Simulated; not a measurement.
# C2BH7, PBE: a self-consistent calculation at fixed positions

Program: an electronic-structure code (development build), plane waves with its own PAW datasets. The system is an isolated atom, molecule or cluster in a periodic box.

## Input

Lengths are in Å, energies in eV and positions fractional. Keys for the starting density, mixing and convergence are left out.

```yaml
crystal:
  lattice:
    - [11.027043, 0.0, 0.0]
    - [0.0, 10.194212, 0.0]
    - [0.0, 0.0, 9.262569]
  atoms:
    - { symbol: C, position: [0.509059336, 0.4269681, 0.499433269] }
    - { symbol: C, position: [0.378435215, 0.452418303, 0.456825412] }
    - { symbol: B, position: [0.566463698, 0.565848813, 0.56021942] }
    - { symbol: H, position: [0.509169168, 0.348888759, 0.587884908] }
    - { symbol: H, position: [0.552846675, 0.391255392, 0.401297433] }
    - { symbol: H, position: [0.322538499, 0.47686548, 0.549989046] }
    - { symbol: H, position: [0.372954812, 0.536158035, 0.383980503] }
    - { symbol: H, position: [0.344144359, 0.35905221, 0.413827965] }
    - { symbol: H, position: [0.677461501, 0.573558173, 0.536177458] }
    - { symbol: H, position: [0.513670784, 0.651111241, 0.616019497] }
kpoints:
  mp_grid: { grid: [1, 1, 1], shift: [0.0, 0.0, 0.0] }
magnetization:
  spin_polarized: false
scf:
  occupations: { method: fermi_dirac }
  lower_state_search: "off"
hamiltonian:
  pseudopotentials: { kind: paw }
  xc: pbe
basis:
  ecutwfc: 420
```

## Result

- Free energy: -769.1233 eV per cell, -76.9123 eV per atom (its zero depends on the PAW datasets)
- Energy extrapolated to zero smearing: -769.1233 eV per cell
- Valence electrons: 18
- k-points at the start of the run: 1
- Spin: not polarised

Electrons near each atom are the smooth valence density's integral over a sphere (radii in Å: C 1.06, B 1.15, H 0.66). The spheres may overlap, only waves up to 11 Å⁻¹ are summed, and the values aren't ionic charges.

| Atom | Electrons |
|---|---|
| C 1 | 4.51 |
| C 2 | 4.64 |
| B 3 | 3.14 |
| H 4 | 0.81 |
| H 5 | 0.87 |
| H 6 | 0.88 |
| H 7 | 0.88 |
| H 8 | 0.87 |
| H 9 | 0.76 |
| H 10 | 0.81 |

Long-wave Fourier components of the smooth valence density, as its integral over the cell times exp(-iG·r), in electrons:

| h k l | d, Å | Re | Im |
|---|---|---|---|
| 1 0 0 | 11.027 | -14.0 | -2.31 |
| 0 1 0 | 10.194 | -14.9 | -2.51 |
| 0 0 1 | 9.263 | -15.7 | -0.03 |
| 1 1 0 | 7.486 | 9.59 | 4.28 |
| 1 -1 0 | 7.486 | 13.4 | 0.05 |
| 1 0 1 | 7.092 | 10.5 | 1.69 |
| 1 0 -1 | 7.092 | 14.0 | 2.26 |
| 0 1 1 | 6.855 | 11.6 | 2.68 |
| 0 1 -1 | 6.855 | 14.5 | 2.10 |
| 1 1 1 | 5.822 | -5.84 | -3.94 |
| 1 1 -1 | 5.822 | -11.0 | -3.86 |
| 1 -1 1 | 5.822 | -11.4 | 0.15 |
| 1 -1 -1 | 5.822 | -12.1 | 0.22 |
| 2 0 0 | 5.513 | 5.98 | 2.19 |

This state isn't known to be the ground state.
